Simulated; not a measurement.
# Hg4F4, PBE: a self-consistent calculation at fixed positions

Program: an electronic-structure code (development build), plane waves with its own PAW datasets. The cell is strained, with displaced atoms. It was generated, and needn't be a real material.

## Input

Lengths are in Å, energies in eV and positions fractional. Keys for the starting density, mixing and convergence are left out.

```yaml
crystal:
  lattice:
    - [0.014318, 7.227703, 0.030743]
    - [3.529661, 0.007159, -0.021483]
    - [1.793241, -1.826235, -5.490306]
  atoms:
    - { symbol: Hg, position: [0.946878, 0.127228, 0.777362] }
    - { symbol: Hg, position: [0.453537, 0.115057, 0.770213] }
    - { symbol: Hg, position: [0.566554, 0.884541, 0.227615] }
    - { symbol: Hg, position: [0.065866, 0.876032, 0.232594] }
    - { symbol: F, position: [0.845994, 0.327853, 0.356749] }
    - { symbol: F, position: [0.334713, 0.320394, 0.355564] }
    - { symbol: F, position: [0.66717, 0.672626, 0.654539] }
    - { symbol: F, position: [0.158256, 0.665529, 0.652773] }
kpoints:
  mp_grid: { grid: [3, 5, 4], shift: [0.0, 0.5, 0.5] }
magnetization:
  spin_polarized: false
scf:
  occupations: { method: methfessel_paxton, width: 0.0759 }
  lower_state_search: "off"
hamiltonian:
  pseudopotentials: { kind: paw }
  xc: pbe
basis:
  ecutwfc: 420
```

## Result

- Free energy: -58485.1747 eV per cell, -7310.6468 eV per atom (its zero depends on the PAW datasets)
- Energy extrapolated to zero smearing: -58485.1747 eV per cell
- Valence electrons: 108
- k-points at the start of the run: 30
- Spin: not polarised

Electrons near each atom are the smooth valence density's integral over a sphere (radii in Å: Hg 1.40, F 0.96). The spheres may overlap, only waves up to 11 Å⁻¹ are summed, and the values aren't ionic charges.

| Atom | Electrons |
|---|---|
| Hg 1 | 18.52 |
| Hg 2 | 18.50 |
| Hg 3 | 18.49 |
| Hg 4 | 18.52 |
| F 5 | 6.64 |
| F 6 | 6.64 |
| F 7 | 6.64 |
| F 8 | 6.64 |

Long-wave Fourier components of the smooth valence density, as its integral over the cell times exp(-iG·r), in electrons:

| h k l | d, Å | Re | Im |
|---|---|---|---|
| 1 0 0 | 6.846 | 0.55 | 0.72 |
| 0 0 1 | 5.471 | -5.89 | 0.36 |
| 1 0 -1 | 5.156 | 0.72 | 1.07 |
| 1 0 1 | 3.730 | -1.13 | 0.13 |
| 2 0 -1 | 3.440 | 31.2 | -3.88 |
| 2 0 0 | 3.423 | 30.7 | -4.05 |
| 0 1 1 | 3.371 | 32.5 | -0.65 |
| 0 1 0 | 3.347 | 28.7 | -0.39 |
| 1 1 0 | 3.140 | -1.48 | 0.25 |
| 1 -1 -1 | 3.140 | 0.71 | 1.71 |
| 1 1 1 | 2.920 | 1.21 | -0.33 |
| 1 -1 0 | 2.889 | -1.78 | 0.52 |
| 1 0 -2 | 2.878 | 0.08 | -2.01 |
| 0 0 2 | 2.736 | -50.3 | 1.45 |

This state isn't known to be the ground state.
